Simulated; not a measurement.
# Ag4Be8, PBEsol: a self-consistent calculation at fixed positions

Program: an electronic-structure code (development build), plane waves with its own PAW datasets. The cell is a slab in vacuum. It was generated, and needn't be a real material.

## Input

Lengths are in Å, energies in eV and positions fractional. Keys for the starting density, mixing and convergence are left out.

```yaml
crystal:
  lattice:
    - [4.44039, 0.0, 0.0]
    - [-0.096295, 4.361923, 0.0]
    - [0.0, 0.0, 15.802803]
  atoms:
    - { symbol: Ag, position: [0.835389, 0.178083, 0.078159] }
    - { symbol: Ag, position: [0.36787, 0.732514, 0.282677] }
    - { symbol: Ag, position: [0.831617, 0.709099, 0.15889] }
    - { symbol: Ag, position: [0.410609, 0.22465, 0.375369] }
    - { symbol: Be, position: [0.366249, 0.963608, 0.13758] }
    - { symbol: Be, position: [0.860337, 0.419558, 0.308255] }
    - { symbol: Be, position: [0.042805, 0.714726, 0.022107] }
    - { symbol: Be, position: [0.659952, 0.181582, 0.222663] }
    - { symbol: Be, position: [0.479005, 0.663491, 0.032449] }
    - { symbol: Be, position: [0.083403, 0.213907, 0.232331] }
    - { symbol: Be, position: [0.309663, 0.372918, 0.121057] }
    - { symbol: Be, position: [0.846784, 0.96968, 0.323843] }
kpoints:
  mp_grid: { grid: [4, 4, 1], shift: [0.0, 0.0, 0.0] }
magnetization:
  spin_polarized: false
scf:
  occupations: { method: fermi_dirac }
  lower_state_search: "off"
hamiltonian:
  pseudopotentials: { kind: paw }
  xc: pbesol
basis:
  ecutwfc: 420
```

## Result

- Free energy: -30803.6249 eV per cell, -2566.9687 eV per atom (its zero depends on the PAW datasets)
- Energy extrapolated to zero smearing: -30803.5683 eV per cell
- Valence electrons: 92
- k-points at the start of the run: 10
- Spin: not polarised

Electrons near each atom are the smooth valence density's integral over a sphere (radii in Å: Ag 1.40, Be 1.31). The spheres may overlap, only waves up to 11 Å⁻¹ are summed, and the values aren't ionic charges.

| Atom | Electrons |
|---|---|
| Ag 1 | 18.42 |
| Ag 2 | 18.31 |
| Ag 3 | 18.50 |
| Ag 4 | 18.12 |
| Be 5 | 2.37 |
| Be 6 | 2.34 |
| Be 7 | 1.85 |
| Be 8 | 2.56 |
| Be 9 | 1.88 |
| Be 10 | 2.48 |
| Be 11 | 2.26 |
| Be 12 | 2.12 |

Long-wave Fourier components of the smooth valence density, as its integral over the cell times exp(-iG·r), in electrons:

| h k l | d, Å | Re | Im |
|---|---|---|---|
| 0 0 1 | 15.803 | 14.9 | -66.7 |
| 0 0 2 | 7.901 | -16.3 | -9.00 |
| 0 0 3 | 5.268 | 8.08 | -16.7 |
| 1 0 0 | 4.439 | -7.52 | 7.01 |
| 0 1 0 | 4.362 | 3.95 | 0.01 |
| 1 0 1 | 4.274 | 22.0 | 33.0 |
| 1 0 -1 | 4.274 | 19.6 | 15.9 |
| 0 1 1 | 4.205 | 9.46 | 3.78 |
| 0 1 -1 | 4.205 | -5.88 | 5.52 |
| 0 0 4 | 3.951 | -19.1 | -15.3 |
| 1 0 2 | 3.870 | 40.6 | -17.2 |
| 1 0 -2 | 3.870 | -22.3 | 37.1 |
| 0 1 2 | 3.819 | 15.5 | -23.1 |
| 0 1 -2 | 3.819 | -5.21 | -22.5 |

This state isn't known to be the ground state.
